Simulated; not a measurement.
# Ge2O2Zn2, PBE: a self-consistent calculation at fixed positions

Program: an electronic-structure code (development build), plane waves with its own PAW datasets. The cell is a known structure type with other elements put in, then strained and with its atoms displaced. It was generated, and needn't be a real material.

## Input

Lengths are in Å, energies in eV and positions fractional. Keys for the starting density, mixing and convergence are left out.

```yaml
crystal:
  lattice:
    - [3.692177, -0.000221, -0.002205]
    - [-1.84628, 3.173017, 0.007162]
    - [-0.004777, 0.015156, 7.971508]
  atoms:
    - { symbol: Ge, position: [0.285106, 0.603113, 0.240765] }
    - { symbol: Ge, position: [0.748922, 0.355726, 0.766569] }
    - { symbol: O, position: [0.960871, 0.956382, 0.997149] }
    - { symbol: O, position: [0.993226, 0.978078, 0.514383] }
    - { symbol: Zn, position: [0.344518, 0.671047, 0.7442] }
    - { symbol: Zn, position: [0.652805, 0.319357, 0.249797] }
kpoints:
  mp_grid: { grid: [6, 6, 3], shift: [0.0, 0.0, 0.0] }
magnetization:
  spin_polarized: false
scf:
  occupations: { method: fermi_dirac }
  lower_state_search: "off"
hamiltonian:
  pseudopotentials: { kind: paw }
  xc: pbe
basis:
  ecutwfc: 420
```

## Result

- Free energy: -16351.4900 eV per cell, -2725.2483 eV per atom (its zero depends on the PAW datasets)
- Energy extrapolated to zero smearing: -16351.4402 eV per cell
- Valence electrons: 64
- k-points at the start of the run: 56
- Spin: not polarised

Electrons near each atom are the smooth valence density's integral over a sphere (radii in Å: Ge 1.40, O 0.95, Zn 1.40). The spheres may overlap, only waves up to 11 Å⁻¹ are summed, and the values aren't ionic charges.

| Atom | Electrons |
|---|---|
| Ge 1 | 13.29 |
| Ge 2 | 13.34 |
| O 3 | 5.32 |
| O 4 | 5.29 |
| Zn 5 | 11.98 |
| Zn 6 | 11.96 |

Long-wave Fourier components of the smooth valence density, as its integral over the cell times exp(-iG·r), in electrons:

| h k l | d, Å | Re | Im |
|---|---|---|---|
| 0 0 1 | 7.971 | 1.72 | 0.56 |
| 0 0 2 | 3.986 | -30.7 | -0.45 |
| 1 -1 0 | 3.192 | -11.0 | 2.44 |
| 1 0 0 | 3.191 | -2.90 | 1.43 |
| 0 1 0 | 3.173 | -12.7 | -0.20 |
| 1 -1 -1 | 2.966 | -0.81 | 2.66 |
| 1 0 1 | 2.963 | -5.03 | 4.20 |
| 1 0 -1 | 2.962 | 4.86 | -1.06 |
| 1 -1 1 | 2.960 | -0.84 | -2.83 |
| 0 1 1 | 2.952 | -2.74 | 1.65 |
| 0 1 -1 | 2.944 | 0.73 | -1.88 |
| 0 0 3 | 2.657 | -3.42 | 1.69 |
| 1 -1 -2 | 2.495 | 22.5 | -1.87 |
| 1 0 2 | 2.492 | 14.6 | 1.07 |

This state isn't known to be the ground state.
